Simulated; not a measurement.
# Au4Tm4Ge8, PBE: a self-consistent calculation at fixed positions

Program: an electronic-structure code (development build), plane waves with its own PAW datasets. The cell is a known structure type with other elements put in, then strained and with its atoms displaced. It was generated, and needn't be a real material.

## Input

Lengths are in Å, energies in eV and positions fractional. Keys for the starting density, mixing and convergence are left out.

```yaml
crystal:
  lattice:
    - [-0.027416, -0.038457, 8.391847]
    - [4.236753, 0.071043, -0.013524]
    - [2.266755, 8.365977, -4.238648]
  atoms:
    - { symbol: Au, position: [0.399067, 0.355169, 0.295565] }
    - { symbol: Au, position: [0.105934, 0.650568, 0.704364] }
    - { symbol: Au, position: [0.600065, 0.639057, 0.701145] }
    - { symbol: Au, position: [0.894695, 0.358133, 0.292662] }
    - { symbol: Tm, position: [0.684606, 0.79901, 0.385425] }
    - { symbol: Tm, position: [0.311381, 0.187951, 0.620149] }
    - { symbol: Ge, position: [0.579732, 0.419305, 0.162607] }
    - { symbol: Ge, position: [0.410142, 0.570791, 0.82766] }
    - { symbol: Ge, position: [0.086284, 0.420515, 0.153809] }
    - { symbol: Ge, position: [0.914509, 0.593863, 0.843849] }
    - { symbol: Tm, position: [0.256309, 0.003158, 0.999247] }
    - { symbol: Tm, position: [0.732995, 0.967443, 0.004463] }
    - { symbol: Ge, position: [0.63466, 0.19875, 0.584148] }
    - { symbol: Ge, position: [0.052857, 0.789747, 0.42888] }
    - { symbol: Ge, position: [0.366854, 0.778012, 0.415456] }
    - { symbol: Ge, position: [0.940877, 0.195897, 0.573683] }
kpoints:
  mp_grid: { grid: [3, 5, 2], shift: [0.5, 0.0, 0.5] }
magnetization:
  spin_polarized: false
scf:
  occupations: { method: fermi_dirac }
  lower_state_search: "off"
hamiltonian:
  pseudopotentials: { kind: paw }
  xc: pbe
basis:
  ecutwfc: 420
```

## Result

- Free energy: -138606.3962 eV per cell, -8662.8998 eV per atom (its zero depends on the PAW datasets)
- Energy extrapolated to zero smearing: -138605.6781 eV per cell
- Valence electrons: 280
- k-points at the start of the run: 15
- Spin: not polarised

Electrons near each atom are the smooth valence density's integral over a sphere (radii in Å: Au 1.40, Tm 1.40, Ge 1.40). The spheres may overlap, only waves up to 11 Å⁻¹ are summed, and the values aren't ionic charges.

| Atom | Electrons |
|---|---|
| Au 1 | 18.44 |
| Au 2 | 18.43 |
| Au 3 | 18.41 |
| Au 4 | 18.36 |
| Tm 5 | 21.13 |
| Tm 6 | 21.16 |
| Ge 7 | 13.43 |
| Ge 8 | 13.54 |
| Ge 9 | 13.17 |
| Ge 10 | 13.17 |
| Tm 11 | 20.84 |
| Tm 12 | 20.84 |
| Ge 13 | 13.36 |
| Ge 14 | 13.32 |
| Ge 15 | 13.34 |
| Ge 16 | 13.32 |

Long-wave Fourier components of the smooth valence density, as its integral over the cell times exp(-iG·r), in electrons:

| h k l | d, Å | Re | Im |
|---|---|---|---|
| 0 0 1 | 8.308 | -27.3 | 0.52 |
| 1 0 -1 | 7.517 | -10.5 | -1.40 |
| 1 0 0 | 7.464 | -13.4 | -0.65 |
| 1 0 -2 | 4.641 | 17.6 | 1.76 |
| 1 0 1 | 4.604 | 17.1 | -0.54 |
| 2 0 -1 | 4.196 | -30.7 | -0.61 |
| 0 0 2 | 4.154 | -3.61 | -2.96 |
| 0 1 1 | 4.136 | -12.7 | 3.34 |
| 0 1 0 | 4.072 | -14.0 | 4.96 |
| 1 -1 -1 | 3.790 | -12.8 | -2.14 |
| 1 1 0 | 3.771 | -15.1 | 1.35 |
| 2 0 -2 | 3.758 | -4.16 | -5.65 |
| 2 0 0 | 3.732 | -9.65 | -1.66 |
| 1 -1 -2 | 3.493 | 4.16 | 0.48 |

This state isn't known to be the ground state.
